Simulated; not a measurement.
# Ru4Ti4, a composed functional: a self-consistent calculation at fixed positions

Program: an electronic-structure code (development build), plane waves with its own PAW datasets. The cell is a crystal's, with a point defect. It was generated, and needn't be a real material.

## Input

Lengths are in Å, energies in eV and positions fractional. Keys for the starting density, mixing and convergence are left out.

```yaml
crystal:
  lattice:
    - [3.160281, 3.107486, -3.110226]
    - [-3.155318, 3.072264, 3.079968]
    - [3.15116, -0.012648, 3.088457]
  atoms:
    - { symbol: Ru, position: [0.018645, 0.990888, 0.017375] }
    - { symbol: Ru, position: [0.502, 0.523314, 0.9928] }
    - { symbol: Ru, position: [0.732562, 0.287761, 0.522427] }
    - { symbol: Ti, position: [0.260265, 0.763586, 0.485306] }
    - { symbol: Ti, position: [0.236858, 0.269251, 0.50928] }
    - { symbol: Ru, position: [0.779565, 0.766211, 0.485402] }
    - { symbol: Ti, position: [0.509836, 0.022178, 0.01737] }
    - { symbol: Ti, position: [0.989546, 0.462289, 0.017798] }
kpoints:
  mp_grid: { grid: [4, 4, 4], shift: [0.0, 0.0, 0.5] }
magnetization:
  spin_polarized: false
scf:
  occupations: { method: fermi_dirac, width: 0.0497 }
  lower_state_search: "off"
hamiltonian:
  pseudopotentials: { kind: paw }
  xc: { exchange: { rpw86: 0.18, rpbe: 0.82 }, correlation: pbe }
basis:
  ecutwfc: 420
```

## Result

- Free energy: -33599.8764 eV per cell, -4199.9846 eV per atom (its zero depends on the PAW datasets)
- Energy extrapolated to zero smearing: -33599.8383 eV per cell
- Valence electrons: 112
- k-points at the start of the run: 32
- Spin: not polarised

Electrons near each atom are the smooth valence density's integral over a sphere (radii in Å: Ru 1.40, Ti 1.40). The spheres may overlap, only waves up to 11 Å⁻¹ are summed, and the values aren't ionic charges.

| Atom | Electrons |
|---|---|
| Ru 1 | 15.29 |
| Ru 2 | 15.23 |
| Ru 3 | 15.32 |
| Ti 4 | 11.13 |
| Ti 5 | 11.15 |
| Ru 6 | 15.27 |
| Ti 7 | 11.15 |
| Ti 8 | 11.19 |

Long-wave Fourier components of the smooth valence density, as its integral over the cell times exp(-iG·r), in electrons:

| h k l | d, Å | Re | Im |
|---|---|---|---|
| 1 0 0 | 5.084 | 1.07 | 6.37 |
| 0 1 0 | 5.046 | -1.82 | -0.66 |
| 1 -1 0 | 4.421 | 6.78 | -3.26 |
| 0 0 1 | 4.411 | 0.03 | -2.57 |
| 0 1 -1 | 3.348 | -1.43 | 1.08 |
| 1 0 1 | 3.343 | -1.94 | -7.05 |
| 1 0 -1 | 3.321 | -0.24 | -3.20 |
| 0 1 1 | 3.295 | 5.08 | -3.28 |
| 1 -1 1 | 3.155 | 4.60 | 3.12 |
| 1 -1 -1 | 3.092 | 4.25 | 3.24 |
| 1 1 0 | 3.090 | 5.53 | -2.18 |
| 2 -1 0 | 2.668 | 7.95 | -1.94 |
| 1 -2 0 | 2.652 | 1.80 | -11.3 |
| 2 0 0 | 2.542 | 0.57 | -1.06 |

This state isn't known to be the ground state.
